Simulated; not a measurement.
# Sc8Pt4, PBE: a self-consistent calculation at fixed positions

Program: an electronic-structure code (development build), plane waves with its own PAW datasets. The cell is a crystal's, with a point defect. It was generated, and needn't be a real material.

## Input

Lengths are in Å, energies in eV and positions fractional. Keys for the starting density, mixing and convergence are left out.

```yaml
crystal:
  lattice:
    - [6.774403, -0.057345, 0.071315]
    - [-0.039068, 4.582909, 0.11856]
    - [0.088776, 0.216633, 8.449176]
  atoms:
    - { symbol: Sc, position: [0.978024, 0.252669, 0.682024] }
    - { symbol: Sc, position: [0.516319, 0.775706, 0.166602] }
    - { symbol: Sc, position: [0.477888, 0.229314, 0.829083] }
    - { symbol: Sc, position: [0.029648, 0.747123, 0.326372] }
    - { symbol: Sc, position: [0.838769, 0.241647, 0.088601] }
    - { symbol: Sc, position: [0.636347, 0.770088, 0.572771] }
    - { symbol: Pt, position: [0.356467, 0.246811, 0.413332] }
    - { symbol: Sc, position: [0.157969, 0.730853, 0.928178] }
    - { symbol: Sc, position: [0.241907, 0.256762, 0.105727] }
    - { symbol: Pt, position: [0.242453, 0.757139, 0.597297] }
    - { symbol: Pt, position: [0.760265, 0.245407, 0.400673] }
    - { symbol: Pt, position: [0.754665, 0.740547, 0.89881] }
kpoints:
  mp_grid: { grid: [3, 4, 2], shift: [0.0, 0.5, 0.0] }
magnetization:
  spin_polarized: false
scf:
  occupations: { method: fermi_dirac }
  lower_state_search: "off"
hamiltonian:
  pseudopotentials: { kind: paw }
  xc: pbe
basis:
  ecutwfc: 420
```

## Result

- Free energy: -67185.4901 eV per cell, -5598.7908 eV per atom (its zero depends on the PAW datasets)
- Energy extrapolated to zero smearing: -67185.2440 eV per cell
- Valence electrons: 160
- k-points at the start of the run: 12
- Spin: not polarised

Electrons near each atom are the smooth valence density's integral over a sphere (radii in Å: Sc 1.40, Pt 1.40). The spheres may overlap, only waves up to 11 Å⁻¹ are summed, and the values aren't ionic charges.

| Atom | Electrons |
|---|---|
| Sc 1 | 9.34 |
| Sc 2 | 9.45 |
| Sc 3 | 9.42 |
| Sc 4 | 9.41 |
| Sc 5 | 9.63 |
| Sc 6 | 9.53 |
| Pt 7 | 16.84 |
| Sc 8 | 9.65 |
| Sc 9 | 9.83 |
| Pt 10 | 16.95 |
| Pt 11 | 16.98 |
| Pt 12 | 16.96 |

Long-wave Fourier components of the smooth valence density, as its integral over the cell times exp(-iG·r), in electrons:

| h k l | d, Å | Re | Im |
|---|---|---|---|
| 0 0 1 | 8.439 | -10.7 | -1.26 |
| 1 0 0 | 6.772 | -3.30 | 0.32 |
| 1 0 1 | 5.339 | 5.12 | 11.3 |
| 1 0 -1 | 5.227 | 4.21 | 7.31 |
| 0 1 0 | 4.578 | 2.76 | -0.21 |
| 0 0 2 | 4.220 | 16.9 | 10.9 |
| 0 1 1 | 4.114 | -21.4 | 8.84 |
| 0 1 -1 | 3.939 | 16.7 | 10.0 |
| 1 -1 0 | 3.824 | -6.40 | -2.09 |
| 1 1 0 | 3.762 | -0.62 | 3.96 |
| 1 0 2 | 3.617 | -19.2 | -2.93 |
| 1 0 -2 | 3.547 | 13.0 | 2.29 |
| 1 -1 -1 | 3.525 | 14.1 | 1.45 |
| 1 1 1 | 3.508 | -12.2 | -3.92 |

This state isn't known to be the ground state.
